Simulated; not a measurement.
# P11Ag3, r2SCAN: a self-consistent calculation at fixed positions

Program: an electronic-structure code (development build), plane waves with its own PAW datasets. The cell is strained, with displaced atoms. It was generated, and needn't be a real material.

## Input

Lengths are in Å, energies in eV and positions fractional. Keys for the starting density, mixing and convergence are left out.

```yaml
crystal:
  lattice:
    - [6.5864, 3.810042, -0.091132]
    - [6.650835, -3.920908, -0.084682]
    - [3.32619, -0.022257, -5.864563]
  atoms:
    - { symbol: P, position: [0.729571, 0.235771, 0.509427] }
    - { symbol: P, position: [0.226527, 0.72394, 0.53128] }
    - { symbol: P, position: [0.401611, 0.952918, 0.252759] }
    - { symbol: P, position: [0.953373, 0.388862, 0.267705] }
    - { symbol: Ag, position: [0.725135, 0.704946, 0.017587] }
    - { symbol: P, position: [0.179785, 0.196862, 0.047394] }
    - { symbol: P, position: [0.652511, 0.188769, 0.248835] }
    - { symbol: P, position: [0.188221, 0.656951, 0.279157] }
    - { symbol: Ag, position: [0.420672, 0.403483, 0.801365] }
    - { symbol: Ag, position: [0.989307, 0.018542, 0.991478] }
    - { symbol: P, position: [0.390923, 0.081266, 0.519047] }
    - { symbol: P, position: [0.076942, 0.399075, 0.512293] }
    - { symbol: P, position: [0.524422, 0.50503, 0.05276] }
    - { symbol: P, position: [0.914739, 0.912294, 0.723709] }
kpoints:
  mp_grid: { grid: [3, 3, 3], shift: [0.5, 0.0, 0.0] }
magnetization:
  spin_polarized: false
scf:
  occupations: { method: gaussian, width: 0.0366 }
  lower_state_search: "off"
hamiltonian:
  pseudopotentials: { kind: paw }
  xc: r2scan
basis:
  ecutwfc: 500
```

## Result

- Free energy: -31162.5582 eV per cell, -2225.8970 eV per atom (its zero depends on the PAW datasets)
- Energy extrapolated to zero smearing: -31162.5582 eV per cell
- Valence electrons: 112
- k-points at the start of the run: 14
- Spin: not polarised

Electrons near each atom are the smooth valence density's integral over a sphere (radii in Å: P 1.39, Ag 1.40). The spheres may overlap, only waves up to 11 Å⁻¹ are summed, and the values aren't ionic charges.

| Atom | Electrons |
|---|---|
| P 1 | 4.73 |
| P 2 | 4.79 |
| P 3 | 4.59 |
| P 4 | 4.90 |
| Ag 5 | 18.19 |
| P 6 | 4.76 |
| P 7 | 4.85 |
| P 8 | 4.78 |
| Ag 9 | 18.12 |
| Ag 10 | 18.06 |
| P 11 | 4.42 |
| P 12 | 4.53 |
| P 13 | 4.65 |
| P 14 | 4.66 |

Long-wave Fourier components of the smooth valence density, as the integral over the cell of the density times exp(-iG·r), in electrons:

| h k l | d, Å | Re | Im |
|---|---|---|---|
| 0 1 0 | 6.449 | -1.14 | -2.85 |
| 1 0 0 | 6.357 | 0.85 | 3.13 |
| 0 0 1 | 5.820 | 29.5 | 3.29 |
| 1 1 1 | 5.793 | -14.6 | 3.72 |
| 1 1 0 | 5.713 | 11.5 | 7.93 |
| 0 1 1 | 5.098 | 11.5 | 3.17 |
| 1 0 1 | 5.064 | 11.9 | 7.38 |
| 1 -1 0 | 3.865 | 34.3 | -0.85 |
| 0 1 -1 | 3.816 | -1.09 | 17.1 |
| 1 2 1 | 3.816 | 31.2 | -15.5 |
| 1 0 -1 | 3.792 | -0.14 | 22.4 |
| 2 1 1 | 3.764 | 28.2 | -15.0 |
| 1 2 0 | 3.438 | 18.4 | -20.7 |
| 2 1 0 | 3.396 | 16.6 | -19.2 |

This state isn't known to be the ground state.
